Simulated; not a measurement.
# Cd7KP2In, PBE: a self-consistent calculation at fixed positions

Program: an electronic-structure code (development build), plane waves with its own PAW datasets. The cell is a known structure type with other elements put in, then strained and with its atoms displaced. It was generated, and needn't be a real material.

## Input

Lengths are in Å, energies in eV and positions fractional. Keys for the starting density, mixing and convergence are left out.

```yaml
crystal:
  lattice:
    - [4.596468, 5.237968, -0.120245]
    - [4.636401, -5.273023, 0.16601]
    - [0.998912, 0.175242, -6.322179]
  atoms:
    - { symbol: Cd, position: [0.713483, 0.618275, 0.291925] }
    - { symbol: Cd, position: [0.37266, 0.286385, 0.69713] }
    - { symbol: Cd, position: [0.878982, 0.512421, 0.840559] }
    - { symbol: Cd, position: [0.490075, 0.114813, 0.177223] }
    - { symbol: K, position: [0.923201, 0.086147, 0.503651] }
    - { symbol: P, position: [0.962964, 0.644534, 0.088217] }
    - { symbol: P, position: [0.360764, 0.040023, 0.912063] }
    - { symbol: In, position: [0.499967, 0.506302, 0.995993] }
    - { symbol: Cd, position: [0.037617, 0.976231, 0.997594] }
    - { symbol: Cd, position: [0.169129, 0.532425, 0.266554] }
    - { symbol: Cd, position: [0.461535, 0.819627, 0.750098] }
kpoints:
  mp_grid: { grid: [3, 3, 3], shift: [0.0, 0.0, 0.5] }
magnetization:
  spin_polarized: false
scf:
  occupations: { method: fermi_dirac }
  lower_state_search: "off"
hamiltonian:
  pseudopotentials: { kind: paw }
  xc: pbe
basis:
  ecutwfc: 420
```

## Result

- Free energy: -66415.7276 eV per cell, -6037.7934 eV per atom (its zero depends on the PAW datasets)
- Energy extrapolated to zero smearing: -66415.6474 eV per cell
- Valence electrons: 172
- k-points at the start of the run: 14
- Spin: not polarised

Electrons near each atom are the smooth valence density's integral over a sphere (radii in Å: Cd 1.40, K 1.40, P 1.39, In 1.40). The spheres may overlap, only waves up to 11 Å⁻¹ are summed, and the values aren't ionic charges.

| Atom | Electrons |
|---|---|
| Cd 1 | 19.13 |
| Cd 2 | 18.96 |
| Cd 3 | 19.13 |
| Cd 4 | 18.97 |
| K 5 | 7.83 |
| P 6 | 6.28 |
| P 7 | 6.02 |
| In 8 | 11.70 |
| Cd 9 | 19.04 |
| Cd 10 | 18.95 |
| Cd 11 | 19.05 |

Long-wave Fourier components of the smooth valence density, as its integral over the cell times exp(-iG·r), in electrons:

| h k l | d, Å | Re | Im |
|---|---|---|---|
| 0 1 0 | 6.943 | -17.7 | 5.56 |
| 1 0 0 | 6.833 | -16.3 | -7.09 |
| 0 0 1 | 6.320 | 33.8 | -0.54 |
| 1 -1 0 | 5.249 | 10.3 | -23.6 |
| 1 0 1 | 5.030 | 12.1 | -11.2 |
| 0 1 1 | 4.868 | 9.92 | 15.2 |
| 1 1 0 | 4.563 | -23.3 | -3.29 |
| 0 1 -1 | 4.501 | -0.84 | -3.41 |
| 1 0 -1 | 4.328 | -3.04 | 7.30 |
| 1 -1 1 | 4.153 | -0.18 | -21.1 |
| 1 1 1 | 3.998 | 31.8 | -2.18 |
| 1 -1 -1 | 3.932 | 2.68 | -24.7 |
| 0 2 0 | 3.471 | 35.1 | -24.4 |
| 1 1 -1 | 3.459 | -13.8 | -6.70 |

This state isn't known to be the ground state.
